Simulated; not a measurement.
# Hg2Ba2Fe2, a composed functional: a self-consistent calculation at fixed positions

Program: an electronic-structure code (development build), plane waves with its own PAW datasets. The cell is a known structure type with other elements put in, at an estimated volume. It was generated, and needn't be a real material.

## Input

Lengths are in Å, energies in eV and positions fractional. Keys for the starting density, mixing and convergence are left out.

```yaml
crystal:
  lattice:
    - [4.640921, 0.0, 0.0]
    - [-2.32046, 4.01916, 0.0]
    - [0.0, 0.0, 9.278978]
  atoms:
    - { symbol: Hg, position: [0.3333, 0.6667, 0.25] }
    - { symbol: Hg, position: [0.6666, 0.3333, 0.75] }
    - { symbol: Ba, position: [0.0, 0.0, 0.0] }
    - { symbol: Ba, position: [0.0, 0.0, 0.5] }
    - { symbol: Fe, position: [0.3333, 0.6667, 0.75], spin: 4.0 }
    - { symbol: Fe, position: [0.6666, 0.3333, 0.25], spin: -4.0 }
kpoints:
  mp_grid: { grid: [3, 3, 1], shift: [0, 0, 0] }
magnetization:
  spin_polarized: true
scf:
  occupations: { method: methfessel_paxton, width: 0.0508 }
hamiltonian:
  pseudopotentials: { kind: paw }
  xc: { preset: r2scan0, exx: 0.374 }
basis:
  ecutwfc: 500
```

## Result

The hybrid ran on the mesh above. Its free energy and density were then corrected to a 5×5×2 mesh, by adding the change that an r2SCAN run showed between the two meshes.

- Free energy: -48543.5236 eV per cell, -8090.5873 eV per atom (its zero depends on the PAW datasets)
- Valence electrons: 92
- k-points at the start of the run: 5
- Spin: collinear
- Total spin moment of the cell: about 0.0 μB

Electrons near each atom are the smooth valence density's integral over a sphere (radii in Å: Hg 1.40, Ba 1.40, Fe 1.40). The spheres may overlap, only waves up to 11 Å⁻¹ are summed, and the values aren't ionic charges. The spin moments are the program's own, from other spheres that don't overlap.

| Atom | Electrons | Spin moment, μB |
|---|---|---|
| Hg 1 | 18.80 | 0.06 |
| Hg 2 | 18.80 | -0.05 |
| Ba 3 | 7.34 | 0.01 |
| Ba 4 | 7.34 | 0.01 |
| Fe 5 | 15.06 | 3.59 |
| Fe 6 | 15.06 | -3.57 |

Long-wave Fourier components of the smooth valence density, as its integral over the cell times exp(-iG·r), in electrons:

| h k l | d, Å | Re | Im |
|---|---|---|---|
| 0 0 2 | 4.639 | -47.8 | 0.00 |
| 0 1 0 | 4.019 | -17.8 | -0.01 |
| 1 0 0 | 4.019 | -17.8 | -0.01 |
| 1 -1 0 | 4.019 | -17.8 | -0.01 |
| 0 1 1 | 3.688 | 3.54 | 0.01 |
| 0 1 -1 | 3.688 | -3.54 | -0.01 |
| 1 0 1 | 3.688 | -3.54 | 0.01 |
| 1 0 -1 | 3.688 | 3.54 | -0.01 |
| 1 -1 1 | 3.688 | 3.54 | 0.01 |
| 1 -1 -1 | 3.688 | -3.54 | -0.01 |
| 0 0 3 | 3.093 | 0.00 | -0.03 |
| 0 1 2 | 3.038 | 30.9 | 0.00 |
| 0 1 -2 | 3.038 | 30.9 | 0.00 |
| 1 0 2 | 3.038 | 30.9 | 0.01 |

This state isn't known to be the ground state.
